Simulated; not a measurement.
# Ru2CeSi2, r2SCAN: a self-consistent calculation at fixed positions

Program: an electronic-structure code (development build), plane waves with its own PAW datasets. The cell is a known structure type with other elements put in, then strained and with its atoms displaced. It was generated, and needn't be a real material.

## Input

Lengths are in Å, energies in eV and positions fractional. Keys for the starting density, mixing and convergence are left out.

```yaml
crystal:
  lattice:
    - [-0.072598, 4.228805, 0.086639]
    - [4.228423, -0.072598, 0.035521]
    - [2.035756, 1.975279, -4.746899]
  atoms:
    - { symbol: Ru, position: [0.758115, 0.259681, 0.497859] }
    - { symbol: Ru, position: [0.250065, 0.745763, 0.490755] }
    - { symbol: Ce, position: [0.990306, 0.021756, 0.002067] }
    - { symbol: Si, position: [0.375227, 0.3567, 0.243439] }
    - { symbol: Si, position: [0.601802, 0.646693, 0.755425] }
kpoints:
  mp_grid: { grid: [5, 5, 4], shift: [0.0, 0.0, 0.5] }
magnetization:
  spin_polarized: false
scf:
  occupations: { method: fermi_dirac }
  lower_state_search: standard
hamiltonian:
  pseudopotentials: { kind: paw }
  xc: r2scan
basis:
  ecutwfc: 500
```

## Result

- Free energy: -19653.4689 eV per cell, -3930.6938 eV per atom (its zero depends on the PAW datasets)
- Energy extrapolated to zero smearing: -19653.3814 eV per cell
- Valence electrons: 52
- k-points at the start of the run: 50
- Spin: not polarised

Electrons near each atom are the smooth valence density's integral over a sphere (radii in Å: Ru 1.40, Ce 1.40, Si 1.40). The spheres may overlap, only waves up to 11 Å⁻¹ are summed, and the values aren't ionic charges.

| Atom | Electrons |
|---|---|
| Ru 1 | 15.36 |
| Ru 2 | 15.37 |
| Ce 3 | 9.30 |
| Si 4 | 3.91 |
| Si 5 | 3.85 |

Long-wave Fourier components of the smooth valence density, as its integral over the cell times exp(-iG·r), in electrons:

| h k l | d, Å | Re | Im |
|---|---|---|---|
| 0 0 1 | 4.804 | -18.0 | -1.04 |
| 1 0 0 | 3.929 | 4.25 | 0.17 |
| 0 1 0 | 3.895 | 3.12 | -0.86 |
| 0 1 1 | 3.843 | 4.86 | -0.93 |
| 1 0 1 | 3.808 | 2.76 | 0.11 |
| 1 -1 0 | 3.041 | -12.9 | 1.29 |
| 1 1 1 | 2.937 | -12.6 | -0.11 |
| 1 0 -1 | 2.606 | 4.16 | 0.30 |
| 1 -1 -1 | 2.590 | 20.1 | -0.02 |
| 0 1 -1 | 2.575 | 4.58 | -0.44 |
| 1 1 0 | 2.554 | 19.4 | -0.95 |
| 1 -1 1 | 2.550 | 19.2 | 1.00 |
| 0 1 2 | 2.530 | 2.32 | -0.59 |
| 1 0 2 | 2.502 | 4.92 | 0.22 |

This state isn't known to be the ground state.
